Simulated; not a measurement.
# RbO5, r2SCAN: a self-consistent calculation at fixed positions

Program: an electronic-structure code (development build), plane waves with its own PAW datasets. The cell is disordered. It was generated, and needn't be a real material.

## Input

Lengths are in Å, energies in eV and positions fractional. Keys for the starting density, mixing and convergence are left out.

```yaml
crystal:
  lattice:
    - [4.476285, 0.285316, 0.328123]
    - [0.12892, 4.57687, -0.722367]
    - [-0.181419, -0.143385, 5.142771]
  atoms:
    - { symbol: Rb, position: [0.609811, 0.198451, 0.703437] }
    - { symbol: O, position: [0.265655, 0.103559, 0.197967] }
    - { symbol: O, position: [0.937028, 0.422359, 0.260313] }
    - { symbol: O, position: [0.245691, 0.67361, 0.168688] }
    - { symbol: O, position: [0.014735, 0.697739, 0.850716] }
    - { symbol: O, position: [0.672204, 0.753817, 0.180258] }
kpoints:
  mp_grid: { grid: [4, 4, 4], shift: [0.5, 0.0, 0.5] }
magnetization:
  spin_polarized: false
scf:
  occupations: { method: gaussian, width: 0.0132 }
  lower_state_search: "off"
hamiltonian:
  pseudopotentials: { kind: paw }
  xc: r2scan
basis:
  ecutwfc: 500
```

## Result

- Free energy: -6100.2697 eV per cell, -1016.7116 eV per atom (its zero depends on the PAW datasets)
- Energy extrapolated to zero smearing: -6100.2692 eV per cell
- Valence electrons: 39
- k-points at the start of the run: 32
- Spin: not polarised

Electrons near each atom are the smooth valence density's integral over a sphere (radii in Å: Rb 1.40, O 0.95). The spheres may overlap, only waves up to 11 Å⁻¹ are summed, and the values aren't ionic charges.

| Atom | Electrons |
|---|---|
| Rb 1 | 7.44 |
| O 2 | 5.18 |
| O 3 | 5.17 |
| O 4 | 5.10 |
| O 5 | 5.18 |
| O 6 | 5.16 |

Long-wave Fourier components of the smooth valence density, as its integral over the cell times exp(-iG·r), in electrons:

| h k l | d, Å | Re | Im |
|---|---|---|---|
| 0 0 1 | 5.053 | 7.51 | -9.18 |
| 0 1 0 | 4.539 | -2.35 | 3.14 |
| 1 0 0 | 4.477 | 2.50 | -0.28 |
| 0 1 -1 | 3.744 | -4.94 | 4.74 |
| 1 0 1 | 3.440 | -2.90 | -4.96 |
| 1 1 0 | 3.336 | -5.54 | 2.12 |
| 1 0 -1 | 3.268 | 7.60 | -1.48 |
| 0 1 1 | 3.100 | 2.51 | 8.86 |
| 1 -1 0 | 3.057 | -7.48 | -5.58 |
| 1 1 -1 | 2.921 | 11.4 | -5.48 |
| 1 -1 1 | 2.826 | 6.13 | -3.63 |
| 1 1 1 | 2.665 | -13.2 | 6.33 |
| 0 0 2 | 2.527 | -14.5 | -5.66 |
| 1 -1 -1 | 2.446 | -3.96 | 1.04 |

This state isn't known to be the ground state.
